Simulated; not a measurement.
# La4Ni2, r2SCAN: a self-consistent calculation at fixed positions

Program: an electronic-structure code (development build), plane waves with its own PAW datasets. The cell is a known structure type with other elements put in, then strained and with its atoms displaced. It was generated, and needn't be a real material.

## Input

Lengths are in Å, energies in eV and positions fractional. Keys for the starting density, mixing and convergence are left out.

```yaml
crystal:
  lattice:
    - [0.042214, -0.000507, 5.919972]
    - [3.700284, -3.729825, 2.987239]
    - [3.608598, 3.680353, -2.93338]
  atoms:
    - { symbol: La, position: [0.660993, 0.507134, 0.812048] }
    - { symbol: La, position: [0.174307, 0.172737, 0.507177] }
    - { symbol: La, position: [0.338044, 0.503498, 0.182651] }
    - { symbol: La, position: [0.859263, 0.804438, 0.496287] }
    - { symbol: Ni, position: [0.237707, 0.004048, 0.998243] }
    - { symbol: Ni, position: [0.744612, 0.002089, 0.994841] }
kpoints:
  mp_grid: { grid: [4, 4, 4], shift: [0.5, 0.0, 0.0] }
magnetization:
  spin_polarized: false
scf:
  occupations: { method: fermi_dirac }
  lower_state_search: "off"
hamiltonian:
  pseudopotentials: { kind: paw }
  xc: r2scan
basis:
  ecutwfc: 500
```

## Result

- Free energy: -36749.6167 eV per cell, -6124.9361 eV per atom (its zero depends on the PAW datasets)
- Energy extrapolated to zero smearing: -36749.4859 eV per cell
- Valence electrons: 80
- k-points at the start of the run: 32
- Spin: not polarised

Electrons near each atom are the smooth valence density's integral over a sphere (radii in Å: La 1.40, Ni 1.38). The spheres may overlap, only waves up to 11 Å⁻¹ are summed, and the values aren't ionic charges.

| Atom | Electrons |
|---|---|
| La 1 | 8.31 |
| La 2 | 8.30 |
| La 3 | 8.31 |
| La 4 | 8.30 |
| Ni 5 | 17.42 |
| Ni 6 | 17.42 |

Long-wave Fourier components of the smooth valence density, as its integral over the cell times exp(-iG·r), in electrons:

| h k l | d, Å | Re | Im |
|---|---|---|---|
| 0 1 0 | 5.238 | 23.6 | 0.32 |
| 0 0 1 | 5.168 | 23.5 | 0.98 |
| 1 1 0 | 4.633 | 0.13 | 0.05 |
| 1 1 -1 | 4.625 | -0.06 | 0.23 |
| 1 0 0 | 4.625 | 0.94 | -0.79 |
| 1 0 -1 | 4.567 | 0.99 | 0.68 |
| 0 1 -1 | 3.705 | 21.1 | -1.42 |
| 0 1 1 | 3.654 | 21.5 | -0.10 |
| 2 1 -1 | 2.960 | -11.7 | -3.22 |
| 1 2 -1 | 2.905 | 12.3 | -0.01 |
| 1 2 0 | 2.895 | -10.8 | -0.03 |
| 1 -1 0 | 2.889 | 11.9 | -1.05 |
| 1 0 1 | 2.881 | -10.8 | 0.34 |
| 1 1 1 | 2.871 | 11.5 | -0.28 |

This state isn't known to be the ground state.
